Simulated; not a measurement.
# HHg3, r2SCAN: a self-consistent calculation at fixed positions

Program: an electronic-structure code (development build), plane waves with its own PAW datasets. The cell is a known structure type with other elements put in, at an estimated volume. It was generated, and needn't be a real material.

## Input

Lengths are in Å, energies in eV and positions fractional. Keys for the starting density, mixing and convergence are left out.

```yaml
crystal:
  lattice:
    - [4.348656, 0.0, 0.0]
    - [0.0, 4.348656, 0.0]
    - [0.0, 0.0, 4.348656]
  atoms:
    - { symbol: H, position: [0.0, 0.0, 0.0] }
    - { symbol: Hg, position: [0.0, 0.5, 0.5] }
    - { symbol: Hg, position: [0.5, 0.0, 0.5] }
    - { symbol: Hg, position: [0.5, 0.5, 0.0] }
kpoints:
  mp_grid: { grid: [4, 4, 4], shift: [0.0, 0.0, 0.0] }
magnetization:
  spin_polarized: false
scf:
  occupations: { method: tetrahedron }
  lower_state_search: "off"
hamiltonian:
  pseudopotentials: { kind: paw }
  xc: r2scan
basis:
  ecutwfc: 500
```

## Result

- Free energy: -41497.4023 eV per cell, -10374.3506 eV per atom (its zero depends on the PAW datasets)
- Valence electrons: 61
- k-points at the start of the run: 10
- Spin: not polarised

Electrons near each atom are the smooth valence density's integral over a sphere (radii in Å: H 0.66, Hg 1.40). The spheres may overlap, only waves up to 11 Å⁻¹ are summed, and the values aren't ionic charges.

| Atom | Electrons |
|---|---|
| H 1 | 0.50 |
| Hg 2 | 18.55 |
| Hg 3 | 18.55 |
| Hg 4 | 18.55 |

Long-wave Fourier components of the smooth valence density, as its integral over the cell times exp(-iG·r), in electrons:

| h k l | d, Å | Re | Im |
|---|---|---|---|
| 0 0 1 | 4.349 | -14.9 | 0.00 |
| 0 1 0 | 4.349 | -14.9 | 0.00 |
| 1 0 0 | 4.349 | -14.9 | 0.00 |
| 0 1 1 | 3.075 | -12.1 | 0.00 |
| 0 1 -1 | 3.075 | -12.1 | 0.00 |
| 1 0 1 | 3.075 | -12.1 | 0.00 |
| 1 0 -1 | 3.075 | -12.1 | 0.00 |
| 1 1 0 | 3.075 | -12.1 | 0.00 |
| 1 -1 0 | 3.075 | -12.1 | 0.00 |
| 1 1 1 | 2.511 | 32.2 | 0.00 |
| 1 1 -1 | 2.511 | 32.2 | 0.00 |
| 1 -1 1 | 2.511 | 32.2 | 0.00 |
| 1 -1 -1 | 2.511 | 32.2 | 0.00 |
| 0 0 2 | 2.174 | 26.9 | 0.00 |

This state isn't known to be the ground state.
